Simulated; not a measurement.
# BiLu3N, PBE: a self-consistent calculation at fixed positions

Program: an electronic-structure code (development build), plane waves with its own PAW datasets. The cell is a known structure type with other elements put in, then strained and with its atoms displaced. It was generated, and needn't be a real material.

## Input

Lengths are in Å, energies in eV and positions fractional. Keys for the starting density, mixing and convergence are left out.

```yaml
crystal:
  lattice:
    - [4.881082, 0.03056, -0.006664]
    - [0.03056, 4.746139, 0.039112]
    - [-0.006664, 0.039112, 4.777886]
  atoms:
    - { symbol: Bi, position: [0.014197, 0.015219, 0.0048] }
    - { symbol: Lu, position: [0.510232, 0.498334, 0.002727] }
    - { symbol: Lu, position: [0.997446, 0.512839, 0.508827] }
    - { symbol: Lu, position: [0.50262, 0.983649, 0.506126] }
    - { symbol: "N", position: [0.507715, 0.487169, 0.485022] }
kpoints:
  mp_grid: { grid: [4, 4, 4], shift: [0.0, 0.5, 0.0] }
magnetization:
  spin_polarized: false
scf:
  occupations: { method: fermi_dirac }
  lower_state_search: "off"
hamiltonian:
  pseudopotentials: { kind: paw }
  xc: pbe
basis:
  ecutwfc: 420
```

## Result

- Free energy: -56981.7580 eV per cell, -11396.3516 eV per atom (its zero depends on the PAW datasets)
- Energy extrapolated to zero smearing: -56981.6831 eV per cell
- Valence electrons: 95
- k-points at the start of the run: 32
- Spin: not polarised

Electrons near each atom are the smooth valence density's integral over a sphere (radii in Å: Bi 1.40, Lu 1.40, N 1.02). The spheres may overlap, only waves up to 11 Å⁻¹ are summed, and the values aren't ionic charges.

| Atom | Electrons |
|---|---|
| Bi 1 | 12.92 |
| Lu 2 | 22.97 |
| Lu 3 | 22.93 |
| Lu 4 | 22.98 |
| N 5 | 4.82 |

Long-wave Fourier components of the smooth valence density, as its integral over the cell times exp(-iG·r), in electrons:

| h k l | d, Å | Re | Im |
|---|---|---|---|
| 1 0 0 | 4.881 | -14.1 | 1.24 |
| 0 0 1 | 4.777 | -14.0 | 0.88 |
| 0 1 0 | 4.745 | -14.1 | 2.21 |
| 1 1 0 | 3.424 | -5.68 | -2.93 |
| 1 0 -1 | 3.419 | -5.59 | -1.12 |
| 1 0 1 | 3.409 | -5.63 | 0.33 |
| 0 1 1 | 3.395 | -5.91 | -4.02 |
| 1 -1 0 | 3.381 | -5.46 | -1.40 |
| 0 1 -1 | 3.339 | -5.46 | -4.16 |
| 1 1 1 | 2.796 | 53.1 | -4.31 |
| 1 -1 -1 | 2.778 | 52.9 | 1.21 |
| 1 1 -1 | 2.770 | 52.8 | 0.39 |
| 1 -1 1 | 2.742 | 52.3 | -3.43 |
| 2 0 0 | 2.440 | 53.6 | -3.29 |

This state isn't known to be the ground state.
